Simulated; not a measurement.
# Sn2Se4Pb, r2SCAN: a self-consistent calculation at fixed positions

Program: an electronic-structure code (development build), plane waves with its own PAW datasets. The cell is a known structure type with other elements put in, then strained and with its atoms displaced. It was generated, and needn't be a real material.

## Input

Lengths are in Å, energies in eV and positions fractional. Keys for the starting density, mixing and convergence are left out.

```yaml
crystal:
  lattice:
    - [-0.00158, 5.969676, -0.001511]
    - [5.972624, -0.00158, 0.003516]
    - [2.982206, 2.985474, -5.632322]
  atoms:
    - { symbol: Sn, position: [0.795156, 0.237746, 0.513379] }
    - { symbol: Se, position: [0.379144, 0.394322, 0.71783] }
    - { symbol: Se, position: [0.585144, 0.109919, 0.231625] }
    - { symbol: Se, position: [0.887145, 0.942709, 0.73617] }
    - { symbol: Se, position: [0.099576, 0.625539, 0.248121] }
    - { symbol: Sn, position: [0.534642, 0.504746, 0.977846] }
    - { symbol: Pb, position: [0.964923, 0.992392, 0.015886] }
kpoints:
  mp_grid: { grid: [4, 4, 3], shift: [0.0, 0.0, 0.0] }
magnetization:
  spin_polarized: false
scf:
  occupations: { method: methfessel_paxton, width: 0.1852 }
  lower_state_search: "off"
hamiltonian:
  pseudopotentials: { kind: paw }
  xc: r2scan
basis:
  ecutwfc: 500
```

## Result

- Free energy: -45906.1363 eV per cell, -6558.0195 eV per atom (its zero depends on the PAW datasets)
- Energy extrapolated to zero smearing: -45906.1350 eV per cell
- Valence electrons: 106
- k-points at the start of the run: 26
- Spin: not polarised

Electrons near each atom are the smooth valence density's integral over a sphere (radii in Å: Sn 1.40, Se 1.40, Pb 1.40). The spheres may overlap, only waves up to 11 Å⁻¹ are summed, and the values aren't ionic charges.

| Atom | Electrons |
|---|---|
| Sn 1 | 12.76 |
| Se 2 | 15.04 |
| Se 3 | 15.27 |
| Se 4 | 15.79 |
| Se 5 | 15.28 |
| Sn 6 | 12.33 |
| Pb 7 | 12.40 |

Long-wave Fourier components of the smooth valence density, as its integral over the cell times exp(-iG·r), in electrons:

| h k l | d, Å | Re | Im |
|---|---|---|---|
| 0 0 1 | 5.633 | 8.84 | 1.18 |
| 0 1 0 | 5.280 | 3.55 | -13.1 |
| 1 0 1 | 5.276 | -5.27 | -5.19 |
| 0 1 1 | 5.274 | 6.63 | 11.2 |
| 1 0 0 | 5.274 | 2.53 | 14.0 |
| 1 -1 0 | 4.223 | 9.60 | 4.98 |
| 1 1 1 | 4.221 | 9.63 | 15.9 |
| 1 -1 1 | 3.381 | 11.7 | 41.2 |
| 1 1 0 | 3.379 | 27.1 | 42.7 |
| 1 1 2 | 3.377 | 33.2 | -46.2 |
| 1 -1 -1 | 3.377 | 29.1 | -49.5 |
| 0 1 -1 | 3.181 | -3.88 | 10.0 |
| 1 0 2 | 3.179 | 1.88 | 11.8 |
| 1 0 -1 | 3.178 | -1.75 | -2.26 |

This state isn't known to be the ground state.
